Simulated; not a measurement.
# BiCl2, PBE: a self-consistent calculation at fixed positions

Program: an electronic-structure code (development build), plane waves with its own PAW datasets. The cell is a known structure type with other elements put in, at an estimated volume. It was generated, and needn't be a real material.

## Input

Lengths are in Å, energies in eV and positions fractional. Keys for the starting density, mixing and convergence are left out.

```yaml
crystal:
  lattice:
    - [1.251924, -3.849604, 0.0]
    - [0.0, 2.128368, -3.443375]
    - [6.544622, 0.0, 0.0]
  atoms:
    - { symbol: Bi, position: [0.0, 0.0, 0.0] }
    - { symbol: Cl, position: [0.5, 0.75, 0.75] }
    - { symbol: Cl, position: [0.5, 0.25, 0.25] }
kpoints:
  mp_grid: { grid: [6, 5, 3], shift: [0.5, 0.5, 0.0] }
magnetization:
  spin_polarized: false
scf:
  occupations: { method: gaussian, width: 0.1077 }
  lower_state_search: "off"
hamiltonian:
  pseudopotentials: { kind: paw }
  xc: pbe
basis:
  ecutwfc: 420
```

## Result

- Free energy: -14556.7874 eV per cell, -4852.2625 eV per atom (its zero depends on the PAW datasets)
- Energy extrapolated to zero smearing: -14556.7812 eV per cell
- Valence electrons: 29
- k-points at the start of the run: 45
- Spin: not polarised

Electrons near each atom are the smooth valence density's integral over a sphere (radii in Å: Bi 1.40, Cl 1.28). The spheres may overlap, only waves up to 11 Å⁻¹ are summed, and the values aren't ionic charges.

| Atom | Electrons |
|---|---|
| Bi 1 | 12.65 |
| Cl 2 | 6.19 |
| Cl 3 | 6.19 |

Long-wave Fourier components of the smooth valence density, as its integral over the cell times exp(-iG·r), in electrons:

| h k l | d, Å | Re | Im |
|---|---|---|---|
| 0 0 1 | 6.113 | 12.3 | 0.00 |
| 1 0 1 | 3.443 | 8.93 | 0.00 |
| 0 1 0 | 3.443 | 8.93 | 0.00 |
| 1 -1 0 | 3.443 | 8.93 | 0.00 |
| 0 1 1 | 3.275 | 0.75 | 0.00 |
| 1 -1 1 | 3.275 | 0.75 | 0.00 |
| 1 0 0 | 3.275 | 0.75 | 0.00 |
| 0 0 2 | 3.057 | 0.80 | 0.00 |
| 1 0 2 | 2.785 | 13.5 | 0.00 |
| 0 1 -1 | 2.785 | 13.5 | 0.00 |
| 1 -1 -1 | 2.785 | 13.5 | 0.00 |
| 0 1 2 | 2.534 | 6.30 | 0.00 |
| 1 -1 2 | 2.534 | 6.30 | 0.00 |
| 1 0 -1 | 2.534 | 6.30 | 0.00 |

This state isn't known to be the ground state.
